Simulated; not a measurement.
# Sr5Cl10, a composed functional: a self-consistent calculation at fixed positions

Program: an electronic-structure code (development build), plane waves with its own PAW datasets. The cell is a slab in vacuum. It was generated, and needn't be a real material.

## Input

Lengths are in Å, energies in eV and positions fractional. Keys for the starting density, mixing and convergence are left out.

```yaml
crystal:
  lattice:
    - [4.789269, 0.0, 0.0]
    - [-2.381728, 10.7916, 0.0]
    - [0.0, 0.0, 16.052757]
  atoms:
    - { symbol: Sr, position: [0.151422, 0.826373, 0.074313] }
    - { symbol: Sr, position: [0.472304, 0.460164, 0.133472] }
    - { symbol: Sr, position: [0.792566, 0.095052, 0.257928] }
    - { symbol: Sr, position: [0.109729, 0.730565, 0.345944] }
    - { symbol: Sr, position: [0.451677, 0.357957, 0.446869] }
    - { symbol: Cl, position: [0.71777, 0.979042, 0.070698] }
    - { symbol: Cl, position: [0.026745, 0.582844, 0.177996] }
    - { symbol: Cl, position: [0.399619, 0.257498, 0.262088] }
    - { symbol: Cl, position: [0.695041, 0.887338, 0.366539] }
    - { symbol: Cl, position: [0.947783, 0.51042, 0.462309] }
    - { symbol: Cl, position: [0.571363, 0.650485, 0.032858] }
    - { symbol: Cl, position: [0.923247, 0.302677, 0.12699] }
    - { symbol: Cl, position: [0.243555, 0.915605, 0.235303] }
    - { symbol: Cl, position: [0.545131, 0.562821, 0.326676] }
    - { symbol: Cl, position: [0.891951, 0.183686, 0.419273] }
kpoints:
  mp_grid: { grid: [4, 2, 1], shift: [0.5, 0.5, 0.0] }
magnetization:
  spin_polarized: false
scf:
  occupations: { method: gaussian, width: 0.0543 }
  lower_state_search: "off"
hamiltonian:
  pseudopotentials: { kind: paw }
  xc: { exchange: r2scan, correlation: pbe }
basis:
  ecutwfc: 500
```

## Result

- Free energy: -28649.6251 eV per cell, -1909.9750 eV per atom (its zero depends on the PAW datasets)
- Energy extrapolated to zero smearing: -28649.6251 eV per cell
- Valence electrons: 120
- k-points at the start of the run: 4
- Spin: not polarised

Electrons near each atom are the smooth valence density's integral over a sphere (radii in Å: Sr 1.40, Cl 1.28). The spheres may overlap, only waves up to 11 Å⁻¹ are summed, and the values aren't ionic charges.

| Atom | Electrons |
|---|---|
| Sr 1 | 7.95 |
| Sr 2 | 8.04 |
| Sr 3 | 7.98 |
| Sr 4 | 7.98 |
| Sr 5 | 7.97 |
| Cl 6 | 6.27 |
| Cl 7 | 6.33 |
| Cl 8 | 6.30 |
| Cl 9 | 6.31 |
| Cl 10 | 6.32 |
| Cl 11 | 6.31 |
| Cl 12 | 6.30 |
| Cl 13 | 6.36 |
| Cl 14 | 6.30 |
| Cl 15 | 6.29 |

Long-wave Fourier components of the smooth valence density, as its integral over the cell times exp(-iG·r), in electrons:

| h k l | d, Å | Re | Im |
|---|---|---|---|
| 0 0 1 | 16.053 | 0.44 | -77.5 |
| 0 1 0 | 10.792 | -8.82 | 3.85 |
| 0 1 1 | 8.956 | 6.59 | 13.0 |
| 0 1 -1 | 8.956 | 4.39 | 10.6 |
| 0 0 2 | 8.026 | -2.86 | -0.38 |
| 0 1 2 | 6.440 | -9.32 | 5.64 |
| 0 1 -2 | 6.440 | -9.54 | 0.61 |
| 0 2 0 | 5.396 | 2.40 | 4.54 |
| 0 0 3 | 5.351 | 1.23 | -25.1 |
| 0 2 1 | 5.115 | 3.98 | 0.17 |
| 0 2 -1 | 5.115 | 2.00 | 2.75 |
| 0 1 3 | 4.794 | 18.7 | 28.8 |
| 0 1 -3 | 4.794 | 9.27 | 9.71 |
| 1 0 0 | 4.677 | 0.29 | 6.43 |

This state isn't known to be the ground state.
